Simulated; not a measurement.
# Rb2Se2, HSE06: a self-consistent calculation at fixed positions

Program: an electronic-structure code (development build), plane waves with its own PAW datasets. The cell is a known structure type with other elements put in, at an estimated volume. It was generated, and needn't be a real material.

## Input

Lengths are in Å, energies in eV and positions fractional. Keys for the starting density, mixing and convergence are left out.

```yaml
crystal:
  lattice:
    - [4.819011, 0.0, 0.0]
    - [-2.409506, 4.173387, 0.0]
    - [0.0, 0.0, 7.867316]
  atoms:
    - { symbol: Rb, position: [0.33333, 0.66667, 0.0] }
    - { symbol: Rb, position: [0.66666, 0.33333, 0.5] }
    - { symbol: Se, position: [0.33333, 0.66667, 0.385] }
    - { symbol: Se, position: [0.66666, 0.33333, 0.885] }
kpoints:
  mp_grid: { grid: [3, 3, 1], shift: [0, 0, 0] }
magnetization:
  spin_polarized: false
scf:
  occupations: { method: fermi_dirac }
hamiltonian:
  pseudopotentials: { kind: paw }
  xc: hse06
basis:
  ecutwfc: 420
```

## Result

The hybrid ran on the mesh above. Its free energy and density were then corrected to a 4×4×3 mesh, by adding the change that a PBE run showed between the two meshes.

- Free energy: -17479.8203 eV per cell, -4369.9551 eV per atom (its zero depends on the PAW datasets)
- Valence electrons: 50
- k-points at the start of the run: 3
- Spin: not polarised

Electrons near each atom are the smooth valence density's integral over a sphere (radii in Å: Rb 1.40, Se 1.40). The spheres may overlap, only waves up to 11 Å⁻¹ are summed, and the values aren't ionic charges.

| Atom | Electrons |
|---|---|
| Rb 1 | 7.54 |
| Rb 2 | 7.54 |
| Se 3 | 14.91 |
| Se 4 | 14.91 |

Long-wave Fourier components of the smooth valence density, as the integral over the cell of the density times exp(-iG·r), in electrons:

| h k l | d, Å | Re | Im |
|---|---|---|---|
| 1 0 0 | 4.173 | -18.8 | 0.00 |
| 1 -1 0 | 4.173 | -18.8 | 0.00 |
| 0 1 0 | 4.173 | -18.8 | 0.00 |
| 0 0 2 | 3.934 | 14.2 | 25.1 |
| 1 0 1 | 3.687 | -14.1 | 6.93 |
| 1 0 -1 | 3.687 | 14.1 | 6.93 |
| 1 -1 1 | 3.687 | 14.1 | -6.93 |
| 1 -1 -1 | 3.687 | -14.1 | -6.93 |
| 0 1 1 | 3.687 | 14.1 | -6.93 |
| 0 1 -1 | 3.687 | -14.1 | -6.93 |
| 1 0 2 | 2.862 | -5.27 | -10.4 |
| 1 0 -2 | 2.862 | -5.27 | 10.4 |
| 0 1 2 | 2.862 | -5.27 | -10.4 |
| 0 1 -2 | 2.862 | -5.27 | 10.4 |

This state isn't known to be the ground state.
